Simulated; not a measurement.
# Ge2Ru2Yb, PBE: a self-consistent calculation at fixed positions

Program: an electronic-structure code (development build), plane waves with its own PAW datasets. The cell is strained, with displaced atoms. It was generated, and needn't be a real material.

## Input

Lengths are in Å, energies in eV and positions fractional. Keys for the starting density, mixing and convergence are left out.

```yaml
crystal:
  lattice:
    - [0.024376, 4.167676, -0.014472]
    - [4.229883, 0.024376, 0.022884]
    - [2.100551, 2.112835, -4.777165]
  atoms:
    - { symbol: Ge, position: [0.347702, 0.329477, 0.267296] }
    - { symbol: Ge, position: [0.574302, 0.665402, 0.772897] }
    - { symbol: Ru, position: [0.689803, 0.223434, 0.502683] }
    - { symbol: Ru, position: [0.262115, 0.757921, 0.521658] }
    - { symbol: Yb, position: [0.974629, 0.922621, 0.044416] }
kpoints:
  mp_grid: { grid: [5, 5, 4], shift: [0.5, 0.5, 0.5] }
magnetization:
  spin_polarized: false
scf:
  occupations: { method: fermi_dirac }
  lower_state_search: "off"
hamiltonian:
  pseudopotentials: { kind: paw }
  xc: pbe
basis:
  ecutwfc: 420
```

## Result

- Free energy: -34142.9712 eV per cell, -6828.5942 eV per atom (its zero depends on the PAW datasets)
- Energy extrapolated to zero smearing: -34142.8793 eV per cell
- Valence electrons: 84
- k-points at the start of the run: 50
- Spin: not polarised

Electrons near each atom are the smooth valence density's integral over a sphere (radii in Å: Ge 1.40, Ru 1.40, Yb 1.40). The spheres may overlap, only waves up to 11 Å⁻¹ are summed, and the values aren't ionic charges.

| Atom | Electrons |
|---|---|
| Ge 1 | 13.82 |
| Ge 2 | 13.84 |
| Ru 3 | 15.57 |
| Ru 4 | 15.56 |
| Yb 5 | 22.12 |

Long-wave Fourier components of the smooth valence density, as its integral over the cell times exp(-iG·r), in electrons:

| h k l | d, Å | Re | Im |
|---|---|---|---|
| 0 0 1 | 4.781 | -6.13 | -3.63 |
| 0 1 0 | 3.884 | 8.26 | 8.74 |
| 0 1 1 | 3.852 | -4.87 | 6.05 |
| 1 0 1 | 3.830 | 10.6 | -3.47 |
| 1 0 0 | 3.811 | -2.91 | -1.86 |
| 1 1 1 | 2.986 | 16.4 | 6.06 |
| 1 -1 0 | 2.951 | 14.1 | -2.88 |
| 0 1 -1 | 2.559 | 24.8 | 12.3 |
| 1 0 2 | 2.541 | 20.8 | -5.79 |
| 1 1 0 | 2.536 | 23.4 | 11.1 |
| 0 1 2 | 2.532 | 26.1 | -3.27 |
| 1 1 2 | 2.530 | 33.0 | 2.14 |
| 1 -1 1 | 2.526 | 22.3 | -8.67 |
| 1 0 -1 | 2.523 | 26.2 | 10.8 |

This state isn't known to be the ground state.
